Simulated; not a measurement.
# Hg2Rb2I4Br2, a composed functional: a self-consistent calculation at fixed positions

Program: an electronic-structure code (development build), plane waves with its own PAW datasets. The cell is a slab in vacuum. It was generated, and needn't be a real material.

## Input

Lengths are in Å, energies in eV and positions fractional. Keys for the starting density, mixing and convergence are left out.

```yaml
crystal:
  lattice:
    - [15.984901, 0.0, 0.0]
    - [-0.026196, 5.108008, 0.0]
    - [0.0, 0.0, 20.99306871]
  atoms:
    - { symbol: Hg, position: [0.993374, 0.496058, 0.41794577] }
    - { symbol: Hg, position: [0.493374, 0.498595, 0.41948693] }
    - { symbol: Rb, position: [0.260211, 0.476265, 0.51983039] }
    - { symbol: Rb, position: [0.74886, 0.444528, 0.59510446] }
    - { symbol: I, position: [0.13812, 0.081867, 0.40489555] }
    - { symbol: I, position: [0.654854, 0.020467, 0.4191559] }
    - { symbol: I, position: [0.864532, 0.04424, 0.41202766] }
    - { symbol: I, position: [0.347293, 0.984043, 0.41278816] }
    - { symbol: Br, position: [0.010433, 0.483547, 0.56229827] }
    - { symbol: Br, position: [0.494171, 0.496803, 0.56203934] }
kpoints:
  mp_grid: { grid: [2, 4, 1], shift: [0.5, 0.0, 0.0] }
magnetization:
  spin_polarized: false
scf:
  occupations: { method: fermi_dirac }
  lower_state_search: "off"
hamiltonian:
  pseudopotentials: { kind: paw }
  xc: { exchange: { rpw86: 0.57, b88: 0.43 }, correlation: pbe }
efield:
  axis: 3
  dipole_correction: true
basis:
  ecutwfc: 420
```

## Result

- Free energy: -70173.4575 eV per cell, -7017.3457 eV per atom (its zero depends on the PAW datasets)
- Energy extrapolated to zero smearing: -70173.3909 eV per cell
- Valence electrons: 140
- k-points at the start of the run: 4
- Spin: not polarised

Electrons near each atom are the smooth valence density's integral over a sphere (radii in Å: Hg 1.40, Rb 1.40, I 1.40, Br 1.40). The spheres may overlap, only waves up to 11 Å⁻¹ are summed, and the values aren't ionic charges.

| Atom | Electrons |
|---|---|
| Hg 1 | 18.32 |
| Hg 2 | 18.33 |
| Rb 3 | 7.42 |
| Rb 4 | 7.40 |
| I 5 | 14.98 |
| I 6 | 14.96 |
| I 7 | 14.96 |
| I 8 | 14.99 |
| Br 9 | 5.97 |
| Br 10 | 5.97 |

Long-wave Fourier components of the smooth valence density, as its integral over the cell times exp(-iG·r), in electrons:

| h k l | d, Å | Re | Im |
|---|---|---|---|
| 0 0 1 | 20.993 | -120 | -43.4 |
| 1 0 0 | 15.985 | 2.17 | -0.92 |
| 1 0 1 | 12.718 | -5.34 | -0.94 |
| 1 0 -1 | 12.718 | 3.03 | 4.02 |
| 0 0 2 | 10.496 | 69.6 | 71.4 |
| 1 0 2 | 8.774 | 4.49 | 0.28 |
| 1 0 -2 | 8.774 | -7.04 | -6.71 |
| 2 0 0 | 7.992 | 19.0 | 3.73 |
| 2 0 1 | 7.469 | -15.1 | -13.2 |
| 2 0 -1 | 7.469 | -18.3 | 6.39 |
| 0 0 3 | 6.998 | -6.56 | -75.3 |
| 1 0 3 | 6.410 | 0.09 | 2.93 |
| 1 0 -3 | 6.410 | 7.35 | 7.83 |
| 2 0 2 | 6.359 | 7.62 | 18.9 |

This state isn't known to be the ground state.
